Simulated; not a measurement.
# Cu4Tm3Ge4, PBE: a self-consistent calculation at fixed positions

Program: an electronic-structure code (development build), plane waves with its own PAW datasets. The cell is disordered. It was generated, and needn't be a real material.

## Input

Lengths are in Å, energies in eV and positions fractional. Keys for the starting density, mixing and convergence are left out.

```yaml
crystal:
  lattice:
    - [5.090155, 0.717288, 0.886344]
    - [0.273473, 6.361823, 0.96989]
    - [-0.562683, -0.331922, 5.883781]
  atoms:
    - { symbol: Cu, position: [0.571741, 0.837617, 0.367105] }
    - { symbol: Cu, position: [0.892755, 0.071316, 0.427941] }
    - { symbol: Cu, position: [0.005009, 0.685453, 0.50995] }
    - { symbol: Cu, position: [0.68988, 0.446867, 0.346373] }
    - { symbol: Tm, position: [0.515654, 0.342547, 0.810086] }
    - { symbol: Tm, position: [0.260416, 0.923845, 0.759272] }
    - { symbol: Ge, position: [0.264304, 0.364968, 0.329765] }
    - { symbol: Ge, position: [0.973626, 0.222352, 0.053124] }
    - { symbol: Ge, position: [0.027379, 0.335183, 0.67352] }
    - { symbol: Ge, position: [0.262953, 0.705878, 0.169164] }
    - { symbol: Tm, position: [0.801509, 0.698586, 0.955759] }
kpoints:
  mp_grid: { grid: [4, 3, 3], shift: [0.5, 0.0, 0.5] }
magnetization:
  spin_polarized: false
scf:
  occupations: { method: fermi_dirac }
  lower_state_search: "off"
hamiltonian:
  pseudopotentials: { kind: paw }
  xc: pbe
basis:
  ecutwfc: 420
```

## Result

- Free energy: -82413.5885 eV per cell, -7492.1444 eV per atom (its zero depends on the PAW datasets)
- Energy extrapolated to zero smearing: -82413.0758 eV per cell
- Valence electrons: 201
- k-points at the start of the run: 18
- Spin: not polarised

Electrons near each atom are the smooth valence density's integral over a sphere (radii in Å: Cu 1.40, Tm 1.40, Ge 1.40). The spheres may overlap, only waves up to 11 Å⁻¹ are summed, and the values aren't ionic charges.

| Atom | Electrons |
|---|---|
| Cu 1 | 18.61 |
| Cu 2 | 18.64 |
| Cu 3 | 18.91 |
| Cu 4 | 18.77 |
| Tm 5 | 21.04 |
| Tm 6 | 21.12 |
| Ge 7 | 13.26 |
| Ge 8 | 13.24 |
| Ge 9 | 13.61 |
| Ge 10 | 13.31 |
| Tm 11 | 21.04 |

Long-wave Fourier components of the smooth valence density, as the integral over the cell of the density times exp(-iG·r), in electrons:

| h k l | d, Å | Re | Im |
|---|---|---|---|
| 0 1 0 | 6.288 | -14.1 | 9.13 |
| 0 0 1 | 5.888 | -20.7 | -4.03 |
| 1 0 0 | 5.101 | 16.0 | 10.5 |
| 0 1 1 | 4.476 | 4.57 | 8.58 |
| 1 1 0 | 4.412 | 7.38 | -14.1 |
| 0 1 -1 | 4.139 | -15.6 | -8.25 |
| 1 0 1 | 3.957 | 6.50 | -0.55 |
| 1 0 -1 | 3.761 | -26.4 | -6.17 |
| 1 1 1 | 3.712 | -1.59 | -13.3 |
| 1 -1 0 | 3.626 | 7.16 | -10.3 |
| 1 1 -1 | 3.373 | -2.29 | -6.25 |
| 0 2 0 | 3.144 | -30.0 | 28.3 |
| 1 -1 -1 | 3.099 | -29.2 | -9.06 |
| 1 -1 1 | 3.076 | 47.0 | -14.0 |

This state isn't known to be the ground state. Spin polarisation was switched off, and a magnetic state may lie much lower.
